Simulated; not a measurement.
# Na3F3O3Mo, PBE: a self-consistent calculation at fixed positions

Program: an electronic-structure code (development build), plane waves with its own PAW datasets. The cell is strained, with displaced atoms. It was generated, and needn't be a real material.

## Input

Lengths are in Å, energies in eV and positions fractional. Keys for the starting density, mixing and convergence are left out.

```yaml
crystal:
  lattice:
    - [0.016548, -3.013681, 4.387769]
    - [2.732706, -1.679369, -4.425021]
    - [5.832835, -0.042563, -0.008691]
  atoms:
    - { symbol: Na, position: [0.207235, 0.447421, 0.32749] }
    - { symbol: F, position: [0.797125, 0.935531, 0.691155] }
    - { symbol: F, position: [0.361441, 0.209526, 0.657146] }
    - { symbol: F, position: [0.13261, 0.493252, 0.696094] }
    - { symbol: O, position: [0.237658, 0.174291, 0.15042] }
    - { symbol: O, position: [0.693987, 0.948358, 0.174613] }
    - { symbol: O, position: [0.872095, 0.565924, 0.193285] }
    - { symbol: Mo, position: [0.007339, 0.010145, 0.993822] }
    - { symbol: Na, position: [0.731763, 0.48912, 0.790556] }
    - { symbol: Na, position: [0.487506, 0.992261, 0.469017] }
kpoints:
  mp_grid: { grid: [4, 5, 4], shift: [0.5, 0.5, 0.0] }
magnetization:
  spin_polarized: false
scf:
  occupations: { method: fermi_dirac }
  lower_state_search: "off"
hamiltonian:
  pseudopotentials: { kind: paw }
  xc: pbe
basis:
  ecutwfc: 420
```

## Result

- Free energy: -13550.1350 eV per cell, -1355.0135 eV per atom (its zero depends on the PAW datasets)
- Energy extrapolated to zero smearing: -13550.1350 eV per cell
- Valence electrons: 80
- k-points at the start of the run: 40
- Spin: not polarised

Electrons near each atom are the smooth valence density's integral over a sphere (radii in Å: Na 1.40, F 0.96, O 0.95, Mo 1.40). The spheres may overlap, only waves up to 11 Å⁻¹ are summed, and the values aren't ionic charges.

| Atom | Electrons |
|---|---|
| Na 1 | 8.60 |
| F 2 | 6.75 |
| F 3 | 6.75 |
| F 4 | 6.79 |
| O 5 | 5.81 |
| O 6 | 5.76 |
| O 7 | 5.73 |
| Mo 8 | 14.31 |
| Na 9 | 8.55 |
| Na 10 | 8.74 |

Long-wave Fourier components of the smooth valence density, as its integral over the cell times exp(-iG·r), in electrons:

| h k l | d, Å | Re | Im |
|---|---|---|---|
| 0 0 1 | 4.745 | 0.69 | 2.57 |
| 0 1 1 | 4.573 | 6.44 | -1.83 |
| 1 -1 0 | 4.409 | 9.84 | 2.76 |
| 1 0 0 | 4.363 | 7.82 | -0.68 |
| 1 0 1 | 3.941 | 9.17 | 7.15 |
| 1 -1 -1 | 3.920 | 9.10 | -8.52 |
| 0 1 0 | 3.871 | 5.86 | -7.69 |
| 0 1 2 | 2.914 | 19.5 | -8.21 |
| 1 -1 1 | 2.810 | 19.8 | -3.01 |
| 1 0 -1 | 2.779 | 19.4 | 7.44 |
| 1 -2 -1 | 2.730 | 12.7 | -2.56 |
| 1 1 1 | 2.716 | 14.3 | -1.94 |
| 2 -1 0 | 2.661 | 14.8 | 3.49 |
| 1 0 2 | 2.461 | -2.92 | -6.91 |

This state isn't known to be the ground state.
